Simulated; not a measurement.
# Ag2As2Se4, PBE: a self-consistent calculation at fixed positions

Program: an electronic-structure code (development build), plane waves with its own PAW datasets. The cell is strained, with displaced atoms. It was generated, and needn't be a real material.

## Input

Lengths are in Å, energies in eV and positions fractional. Keys for the starting density, mixing and convergence are left out.

```yaml
crystal:
  lattice:
    - [6.140117, 3.368106, -0.200353]
    - [-2.001827, 3.290373, -0.002831]
    - [1.875369, 1.018106, 6.707046]
  atoms:
    - { symbol: Ag, position: [0.997863, 0.482312, 0.485067] }
    - { symbol: Ag, position: [0.477368, 0.03863, 0.522301] }
    - { symbol: As, position: [0.993494, 0.998106, 0.015339] }
    - { symbol: As, position: [0.492063, 0.486206, 0.039705] }
    - { symbol: Se, position: [0.236964, 0.513344, 0.776433] }
    - { symbol: Se, position: [0.738716, 0.993517, 0.768028] }
    - { symbol: Se, position: [0.27799, 0.97233, 0.185206] }
    - { symbol: Se, position: [0.771636, 0.45418, 0.207183] }
kpoints:
  mp_grid: { grid: [3, 5, 3], shift: [0.5, 0.0, 0.0] }
magnetization:
  spin_polarized: false
scf:
  occupations: { method: fermi_dirac }
  lower_state_search: "off"
hamiltonian:
  pseudopotentials: { kind: paw }
  xc: pbe
basis:
  ecutwfc: 420
```

## Result

- Free energy: -46769.1833 eV per cell, -5846.1479 eV per atom (its zero depends on the PAW datasets)
- Energy extrapolated to zero smearing: -46769.1634 eV per cell
- Valence electrons: 132
- k-points at the start of the run: 23
- Spin: not polarised

Electrons near each atom are the smooth valence density's integral over a sphere (radii in Å: Ag 1.40, As 1.40, Se 1.40). The spheres may overlap, only waves up to 11 Å⁻¹ are summed, and the values aren't ionic charges.

| Atom | Electrons |
|---|---|
| Ag 1 | 17.84 |
| Ag 2 | 17.84 |
| As 3 | 13.80 |
| As 4 | 13.86 |
| Se 5 | 14.88 |
| Se 6 | 14.85 |
| Se 7 | 15.08 |
| Se 8 | 15.03 |

Long-wave Fourier components of the smooth valence density, as the integral over the cell of the density times exp(-iG·r), in electrons:

| h k l | d, Å | Re | Im |
|---|---|---|---|
| 0 0 1 | 6.765 | 5.96 | -2.26 |
| 1 0 0 | 6.728 | -0.23 | -2.21 |
| 1 0 1 | 5.604 | 0.53 | -1.85 |
| 1 0 -1 | 4.224 | -1.06 | 0.79 |
| 0 1 0 | 3.848 | 0.05 | -5.83 |
| 1 0 2 | 3.424 | -0.51 | 6.05 |
| 2 0 1 | 3.410 | -6.14 | -5.40 |
| 1 -1 0 | 3.402 | -16.0 | -2.38 |
| 0 0 2 | 3.383 | 5.98 | -16.3 |
| 2 0 0 | 3.364 | 2.73 | 9.70 |
| 0 1 -1 | 3.349 | 4.32 | -0.90 |
| 0 1 1 | 3.340 | -0.99 | 9.11 |
| 1 1 0 | 3.281 | -5.30 | 1.69 |
| 1 -1 1 | 3.230 | 1.26 | 1.61 |

This state isn't known to be the ground state.
